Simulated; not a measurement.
# Tl2Cl2Yb2, r2SCAN: a self-consistent calculation at fixed positions

Program: an electronic-structure code (development build), plane waves with its own PAW datasets. The cell is a known structure type with other elements put in, at an estimated volume. It was generated, and needn't be a real material.

## Input

Lengths are in Å, energies in eV and positions fractional. Keys for the starting density, mixing and convergence are left out.

```yaml
crystal:
  lattice:
    - [4.312795, 0.0, 0.0]
    - [0.0, 4.312795, 0.0]
    - [0.0, 0.0, 7.602752]
  atoms:
    - { symbol: Tl, position: [0.0, 0.5, 0.205] }
    - { symbol: Tl, position: [0.5, 0.0, 0.795] }
    - { symbol: Cl, position: [0.0, 0.5, 0.65] }
    - { symbol: Cl, position: [0.5, 0.0, 0.35] }
    - { symbol: Yb, position: [0.5, 0.5, 0.0] }
    - { symbol: Yb, position: [0.0, 0.0, 0.0] }
kpoints:
  mp_grid: { grid: [4, 4, 3], shift: [0.5, 0.5, 0.0] }
magnetization:
  spin_polarized: false
scf:
  occupations: { method: cold, width: 0.0947 }
  lower_state_search: standard
hamiltonian:
  pseudopotentials: { kind: paw }
  xc: r2scan
basis:
  ecutwfc: 500
```

## Result

- Free energy: -52693.7186 eV per cell, -8782.2864 eV per atom (its zero depends on the PAW datasets)
- Energy extrapolated to zero smearing: -52693.7215 eV per cell
- Valence electrons: 88
- k-points at the start of the run: 6
- Spin: not polarised

Electrons near each atom are the smooth valence density's integral over a sphere (radii in Å: Tl 1.40, Cl 1.28, Yb 1.40). The spheres may overlap, only waves up to 11 Å⁻¹ are summed, and the values aren't ionic charges.

| Atom | Electrons |
|---|---|
| Tl 1 | 11.61 |
| Tl 2 | 11.61 |
| Cl 3 | 6.12 |
| Cl 4 | 6.12 |
| Yb 5 | 22.60 |
| Yb 6 | 22.60 |

Long-wave Fourier components of the smooth valence density, as its integral over the cell times exp(-iG·r), in electrons:

| h k l | d, Å | Re | Im |
|---|---|---|---|
| 0 0 1 | 7.603 | 43.6 | 0.00 |
| 0 0 2 | 3.801 | 20.3 | 0.00 |
| 0 1 1 | 3.751 | 0.00 | 8.85 |
| 0 1 -1 | 3.751 | 0.00 | -8.85 |
| 1 0 1 | 3.751 | 0.00 | -8.85 |
| 1 0 -1 | 3.751 | 0.00 | 8.85 |
| 1 1 0 | 3.050 | 12.0 | 0.00 |
| 1 -1 0 | 3.050 | 12.0 | 0.00 |
| 0 1 2 | 2.852 | 0.00 | 13.4 |
| 0 1 -2 | 2.852 | 0.00 | -13.4 |
| 1 0 2 | 2.852 | 0.00 | -13.4 |
| 1 0 -2 | 2.852 | 0.00 | 13.4 |
| 1 1 1 | 2.830 | 31.8 | 0.00 |
| 1 1 -1 | 2.830 | 31.8 | 0.00 |

This state isn't known to be the ground state.
